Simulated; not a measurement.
# Li2Rh2Pb8, PBE: a self-consistent calculation at fixed positions

Program: an electronic-structure code (development build), plane waves with its own PAW datasets. The cell is a known structure type with other elements put in, then strained and with its atoms displaced. It was generated, and needn't be a real material.

## Input

Lengths are in Å, energies in eV and positions fractional. Keys for the starting density, mixing and convergence are left out.

```yaml
crystal:
  lattice:
    - [-0.224932, 6.834273, 0.104853]
    - [6.684627, -0.224932, 0.008471]
    - [3.222541, 3.214227, -5.741354]
  atoms:
    - { symbol: Li, position: [0.015617, 0.002634, 0.010766] }
    - { symbol: Li, position: [0.485333, 0.49908, 0.015258] }
    - { symbol: Rh, position: [0.258264, 0.236833, 0.497827] }
    - { symbol: Rh, position: [0.767143, 0.755369, 0.483942] }
    - { symbol: Pb, position: [0.723898, 0.547561, 0.244171] }
    - { symbol: Pb, position: [0.49965, 0.987227, 0.270286] }
    - { symbol: Pb, position: [0.033467, 0.208634, 0.236805] }
    - { symbol: Pb, position: [0.193851, 0.683047, 0.287421] }
    - { symbol: Pb, position: [0.76555, 0.289607, 0.754858] }
    - { symbol: Pb, position: [0.97475, 0.771666, 0.755857] }
    - { symbol: Pb, position: [0.461123, 0.977903, 0.744509] }
    - { symbol: Pb, position: [0.320699, 0.476006, 0.715622] }
kpoints:
  mp_grid: { grid: [3, 3, 3], shift: [0.0, 0.5, 0.0] }
magnetization:
  spin_polarized: false
scf:
  occupations: { method: fermi_dirac }
  lower_state_search: "off"
hamiltonian:
  pseudopotentials: { kind: paw }
  xc: pbe
basis:
  ecutwfc: 420
```

## Result

- Free energy: -108466.2278 eV per cell, -9038.8523 eV per atom (its zero depends on the PAW datasets)
- Energy extrapolated to zero smearing: -108466.1444 eV per cell
- Valence electrons: 152
- k-points at the start of the run: 14
- Spin: not polarised

Electrons near each atom are the smooth valence density's integral over a sphere (radii in Å: Li 1.40, Rh 1.40, Pb 1.40). The spheres may overlap, only waves up to 11 Å⁻¹ are summed, and the values aren't ionic charges.

| Atom | Electrons |
|---|---|
| Li 1 | 2.88 |
| Li 2 | 2.79 |
| Rh 3 | 16.19 |
| Rh 4 | 16.26 |
| Pb 5 | 12.15 |
| Pb 6 | 12.14 |
| Pb 7 | 12.11 |
| Pb 8 | 12.17 |
| Pb 9 | 12.10 |
| Pb 10 | 12.11 |
| Pb 11 | 12.11 |
| Pb 12 | 12.15 |

Long-wave Fourier components of the smooth valence density, as its integral over the cell times exp(-iG·r), in electrons:

| h k l | d, Å | Re | Im |
|---|---|---|---|
| 1 0 0 | 5.960 | -0.95 | -2.35 |
| 1 0 1 | 5.800 | 1.85 | -0.26 |
| 0 0 1 | 5.796 | -29.7 | -1.97 |
| 0 1 0 | 5.794 | -0.79 | 3.77 |
| 0 1 1 | 5.773 | 4.32 | -2.73 |
| 1 -1 0 | 4.937 | 9.02 | -5.54 |
| 1 1 1 | 4.619 | 4.73 | 1.85 |
| 1 -1 -1 | 3.795 | -23.0 | 3.40 |
| 1 -1 1 | 3.723 | -13.2 | -1.70 |
| 1 1 0 | 3.655 | -21.3 | 0.20 |
| 1 1 2 | 3.571 | -20.9 | 0.90 |
| 2 0 1 | 3.410 | 3.11 | -3.11 |
| 1 0 -1 | 3.408 | 2.18 | 7.70 |
| 0 1 -1 | 3.350 | -3.68 | -2.35 |

This state isn't known to be the ground state.
